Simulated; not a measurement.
# ScS2, LC-ωPBE: a self-consistent calculation at fixed positions

Program: an electronic-structure code (development build), plane waves with its own PAW datasets. The cell is a known structure type with other elements put in, then strained and with its atoms displaced. It was generated, and needn't be a real material.

## Input

Lengths are in Å, energies in eV and positions fractional. Keys for the starting density, mixing and convergence are left out.

```yaml
crystal:
  lattice:
    - [0.037526, 2.899868, 3.002088]
    - [2.991519, 0.018224, 3.02139]
    - [2.983608, 2.91126, 0.026135]
  atoms:
    - { symbol: Sc, position: [0.992111, 0.959814, 0.000364] }
    - { symbol: S, position: [0.275661, 0.23904, 0.238789] }
    - { symbol: S, position: [0.732006, 0.768008, 0.708779] }
kpoints:
  mp_grid: { grid: [3, 3, 3], shift: [0, 0, 0] }
magnetization:
  spin_polarized: false
scf:
  occupations: { method: gaussian, width: 0.0649 }
hamiltonian:
  pseudopotentials: { kind: paw }
  xc: lc_wpbe
basis:
  ecutwfc: 420
```

## Result

The hybrid ran on the mesh above. Its free energy and density were then corrected to a 5×5×5 mesh, by adding the change that a PBE run showed between the two meshes.

- Free energy: -3945.8926 eV per cell, -1315.2975 eV per atom (its zero depends on the PAW datasets)
- Valence electrons: 23
- k-points at the start of the run: 14
- Spin: not polarised

Electrons near each atom are the smooth valence density's integral over a sphere (radii in Å: Sc 1.40, S 1.32). The spheres may overlap, only waves up to 11 Å⁻¹ are summed, and the values aren't ionic charges.

| Atom | Electrons |
|---|---|
| Sc 1 | 9.80 |
| S 2 | 5.49 |
| S 3 | 5.49 |

Long-wave Fourier components of the smooth valence density, as its integral over the cell times exp(-iG·r), in electrons:

| h k l | d, Å | Re | Im |
|---|---|---|---|
| 1 1 1 | 3.442 | 7.57 | 2.20 |
| 0 1 0 | 3.413 | 7.30 | 1.75 |
| 0 0 1 | 3.402 | 6.32 | -0.14 |
| 1 0 0 | 3.385 | 6.01 | 0.38 |
| 1 1 0 | 2.998 | 0.67 | 2.17 |
| 0 1 1 | 2.968 | 0.83 | 0.81 |
| 1 0 1 | 2.896 | 1.17 | -0.42 |
| 1 2 1 | 2.126 | 5.87 | 2.52 |
| 1 0 -1 | 2.094 | 6.14 | -0.16 |
| 2 1 1 | 2.086 | 5.93 | 1.63 |
| 1 1 2 | 2.084 | 5.98 | 1.79 |
| 0 1 -1 | 2.081 | 6.05 | 0.69 |
| 1 -1 0 | 2.063 | 5.98 | -0.83 |
| 2 2 1 | 1.811 | 2.66 | 1.96 |

A later search on this cell and these settings reached a state 63 meV per atom lower, so the state above isn't the ground state.
